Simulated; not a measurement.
# ErO4Bi2Cl, PBE: a self-consistent calculation at fixed positions

Program: an electronic-structure code (development build), plane waves with its own PAW datasets. The cell is disordered. It was generated, and needn't be a real material.

## Input

Lengths are in Å, energies in eV and positions fractional. Keys for the starting density, mixing and convergence are left out.

```yaml
crystal:
  lattice:
    - [4.768356, -0.396098, -0.241351]
    - [-1.770343, 5.690698, 0.034144]
    - [-0.10626, -0.602912, 5.124324]
  atoms:
    - { symbol: Er, position: [0.014942, 0.808168, 0.91336] }
    - { symbol: O, position: [0.508236, 0.824105, 0.692552] }
    - { symbol: O, position: [0.084653, 0.286826, 0.949058] }
    - { symbol: O, position: [0.559663, 0.150475, 0.835098] }
    - { symbol: O, position: [0.548827, 0.496008, 0.151632] }
    - { symbol: Bi, position: [0.638731, 0.012654, 0.3028] }
    - { symbol: Bi, position: [0.116281, 0.514592, 0.381105] }
    - { symbol: Cl, position: [0.568232, 0.396198, 0.557725] }
kpoints:
  mp_grid: { grid: [4, 4, 4], shift: [0.5, 0.5, 0.0] }
magnetization:
  spin_polarized: false
scf:
  occupations: { method: fermi_dirac }
  lower_state_search: "off"
hamiltonian:
  pseudopotentials: { kind: paw }
  xc: pbe
basis:
  ecutwfc: 420
```

## Result

- Free energy: -40219.3158 eV per cell, -5027.4145 eV per atom (its zero depends on the PAW datasets)
- Energy extrapolated to zero smearing: -40218.9769 eV per cell
- Valence electrons: 83
- k-points at the start of the run: 32
- Spin: not polarised

Electrons near each atom are the smooth valence density's integral over a sphere (radii in Å: Er 1.40, O 0.95, Bi 1.40, Cl 1.28). The spheres may overlap, only waves up to 11 Å⁻¹ are summed, and the values aren't ionic charges.

| Atom | Electrons |
|---|---|
| Er 1 | 19.87 |
| O 2 | 5.49 |
| O 3 | 5.35 |
| O 4 | 5.34 |
| O 5 | 5.39 |
| Bi 6 | 12.74 |
| Bi 7 | 12.77 |
| Cl 8 | 6.28 |

Long-wave Fourier components of the smooth valence density, as its integral over the cell times exp(-iG·r), in electrons:

| h k l | d, Å | Re | Im |
|---|---|---|---|
| 0 1 0 | 5.476 | 1.16 | 9.21 |
| 0 0 1 | 5.106 | 7.78 | -0.28 |
| 1 0 0 | 4.416 | 3.44 | 2.54 |
| 1 -1 0 | 4.348 | -8.90 | -2.00 |
| 0 1 -1 | 4.009 | 15.8 | -0.30 |
| 1 0 -1 | 3.531 | 11.9 | -5.92 |
| 0 1 1 | 3.510 | 2.32 | 13.9 |
| 1 -1 1 | 3.311 | 25.1 | -9.73 |
| 1 -1 -1 | 3.310 | -2.12 | -19.7 |
| 1 0 1 | 3.177 | 16.5 | 2.94 |
| 1 1 0 | 2.932 | -2.08 | 21.2 |
| 1 -2 0 | 2.872 | -16.0 | -3.34 |
| 0 2 0 | 2.738 | 1.02 | 11.0 |
| 1 1 -1 | 2.714 | 4.78 | -0.29 |

This state isn't known to be the ground state.
